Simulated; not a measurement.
# Cl6Ga2, r2SCAN: a self-consistent calculation at fixed positions

Program: an electronic-structure code (development build), plane waves with its own PAW datasets. The cell is disordered. It was generated, and needn't be a real material.

## Input

Lengths are in Å, energies in eV and positions fractional. Keys for the starting density, mixing and convergence are left out.

```yaml
crystal:
  lattice:
    - [5.803409, -1.274699, -1.311477]
    - [0.371098, 6.436743, 0.169509]
    - [-0.033362, 0.703499, 6.884938]
  atoms:
    - { symbol: Cl, position: [0.723116, 0.572221, 0.591426] }
    - { symbol: Cl, position: [0.418741, 0.253216, 0.139849] }
    - { symbol: Cl, position: [0.950692, 0.302603, 0.294016] }
    - { symbol: Cl, position: [0.485877, 0.787349, 0.097455] }
    - { symbol: Cl, position: [0.253879, 0.556327, 0.712142] }
    - { symbol: Cl, position: [0.380631, 0.144183, 0.591085] }
    - { symbol: Ga, position: [0.041986, 0.817238, 0.283234] }
    - { symbol: Ga, position: [0.91152, 0.139285, 0.843734] }
kpoints:
  mp_grid: { grid: [3, 3, 3], shift: [0.0, 0.5, 0.0] }
magnetization:
  spin_polarized: false
scf:
  occupations: { method: fermi_dirac }
  lower_state_search: "off"
hamiltonian:
  pseudopotentials: { kind: paw }
  xc: r2scan
basis:
  ecutwfc: 500
```

## Result

- Free energy: -14080.2275 eV per cell, -1760.0284 eV per atom (its zero depends on the PAW datasets)
- Energy extrapolated to zero smearing: -14079.9836 eV per cell
- Valence electrons: 68
- k-points at the start of the run: 14
- Spin: not polarised

Electrons near each atom are the smooth valence density's integral over a sphere (radii in Å: Cl 1.28, Ga 1.40). The spheres may overlap, only waves up to 11 Å⁻¹ are summed, and the values aren't ionic charges.

| Atom | Electrons |
|---|---|
| Cl 1 | 5.95 |
| Cl 2 | 5.90 |
| Cl 3 | 5.97 |
| Cl 4 | 5.95 |
| Cl 5 | 5.90 |
| Cl 6 | 5.95 |
| Ga 7 | 11.32 |
| Ga 8 | 11.31 |

Long-wave Fourier components of the smooth valence density, as the integral over the cell of the density times exp(-iG·r), in electrons:

| h k l | d, Å | Re | Im |
|---|---|---|---|
| 0 0 1 | 6.689 | -0.44 | -3.28 |
| 0 1 0 | 6.339 | 4.10 | -4.18 |
| 1 0 0 | 5.853 | 9.72 | -2.61 |
| 1 0 -1 | 4.996 | 2.11 | 4.73 |
| 0 1 1 | 4.830 | 16.5 | -6.46 |
| 1 -1 0 | 4.621 | 2.81 | 0.14 |
| 0 1 -1 | 4.402 | -3.09 | -0.24 |
| 1 -1 -1 | 4.330 | 14.2 | 12.7 |
| 1 1 0 | 4.039 | 8.73 | -0.13 |
| 1 0 1 | 3.984 | -5.18 | -2.16 |
| 1 1 -1 | 3.614 | 2.05 | -3.34 |
| 1 -1 1 | 3.429 | -14.6 | 13.8 |
| 0 0 2 | 3.345 | -15.3 | -1.96 |
| 1 1 1 | 3.319 | 10.4 | 0.80 |

This state isn't known to be the ground state.
